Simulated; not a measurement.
# Hg2I4O8, r2SCAN: a self-consistent calculation at fixed positions

Program: an electronic-structure code (development build), plane waves with its own PAW datasets. The cell is a known structure type with other elements put in, at an estimated volume. It was generated, and needn't be a real material.

## Input

Lengths are in Å, energies in eV and positions fractional. Keys for the starting density, mixing and convergence are left out.

```yaml
crystal:
  lattice:
    - [0.0, 5.163993, 5.163993]
    - [5.163993, 0.0, 5.163993]
    - [5.163993, 5.163993, 0.0]
  atoms:
    - { symbol: Hg, position: [0.375, 0.375, 0.375] }
    - { symbol: Hg, position: [0.625, 0.625, 0.625] }
    - { symbol: I, position: [0.0, 0.0, 0.0] }
    - { symbol: I, position: [0.5, 0.0, 0.0] }
    - { symbol: I, position: [0.0, 0.0, 0.5] }
    - { symbol: I, position: [0.0, 0.5, 0.0] }
    - { symbol: O, position: [0.22968, 0.22968, 0.22968] }
    - { symbol: O, position: [0.18904, 0.77032, 0.77032] }
    - { symbol: O, position: [0.22968, 0.22968, 0.81096] }
    - { symbol: O, position: [0.77032, 0.18904, 0.77032] }
    - { symbol: O, position: [0.81096, 0.22968, 0.22968] }
    - { symbol: O, position: [0.77032, 0.77032, 0.77032] }
    - { symbol: O, position: [0.22968, 0.81096, 0.22968] }
    - { symbol: O, position: [0.77032, 0.77032, 0.18904] }
kpoints:
  mp_grid: { grid: [3, 3, 3], shift: [0.0, 0.0, 0.0] }
magnetization:
  spin_polarized: false
scf:
  occupations: { method: fermi_dirac }
  lower_state_search: "off"
hamiltonian:
  pseudopotentials: { kind: paw }
  xc: r2scan
basis:
  ecutwfc: 500
```

## Result

- Free energy: -62289.1845 eV per cell, -4449.2275 eV per atom (its zero depends on the PAW datasets)
- Energy extrapolated to zero smearing: -62289.0814 eV per cell
- Valence electrons: 156
- k-points at the start of the run: 4
- Spin: not polarised

Electrons near each atom are the smooth valence density's integral over a sphere (radii in Å: Hg 1.40, I 1.40, O 0.95). The spheres may overlap, only waves up to 11 Å⁻¹ are summed, and the values aren't ionic charges.

| Atom | Electrons |
|---|---|
| Hg 1 | 18.33 |
| Hg 2 | 18.33 |
| I 3 | 14.73 |
| I 4 | 14.73 |
| I 5 | 14.73 |
| I 6 | 14.73 |
| O 7 | 5.46 |
| O 8 | 5.46 |
| O 9 | 5.46 |
| O 10 | 5.46 |
| O 11 | 5.46 |
| O 12 | 5.46 |
| O 13 | 5.46 |
| O 14 | 5.46 |

Long-wave Fourier components of the smooth valence density, as its integral over the cell times exp(-iG·r), in electrons:

| h k l | d, Å | Re | Im |
|---|---|---|---|
| 0 1 0 | 5.963 | 12.4 | 0.00 |
| 1 0 0 | 5.963 | 12.4 | 0.00 |
| 1 1 1 | 5.963 | -12.4 | 0.00 |
| 0 0 1 | 5.963 | 12.4 | 0.00 |
| 1 -1 0 | 3.651 | 31.1 | 0.00 |
| 1 2 1 | 3.651 | -31.1 | 0.00 |
| 2 1 1 | 3.651 | -31.1 | 0.00 |
| 0 1 -1 | 3.651 | 31.1 | 0.00 |
| 1 0 -1 | 3.651 | 31.1 | 0.00 |
| 1 1 2 | 3.651 | -31.1 | 0.00 |
| 0 2 1 | 3.114 | 36.2 | 0.00 |
| 1 2 0 | 3.114 | 36.2 | 0.00 |
| 1 -1 1 | 3.114 | -36.2 | 0.00 |
| 1 -1 -1 | 3.114 | -36.2 | 0.00 |

This state isn't known to be the ground state.
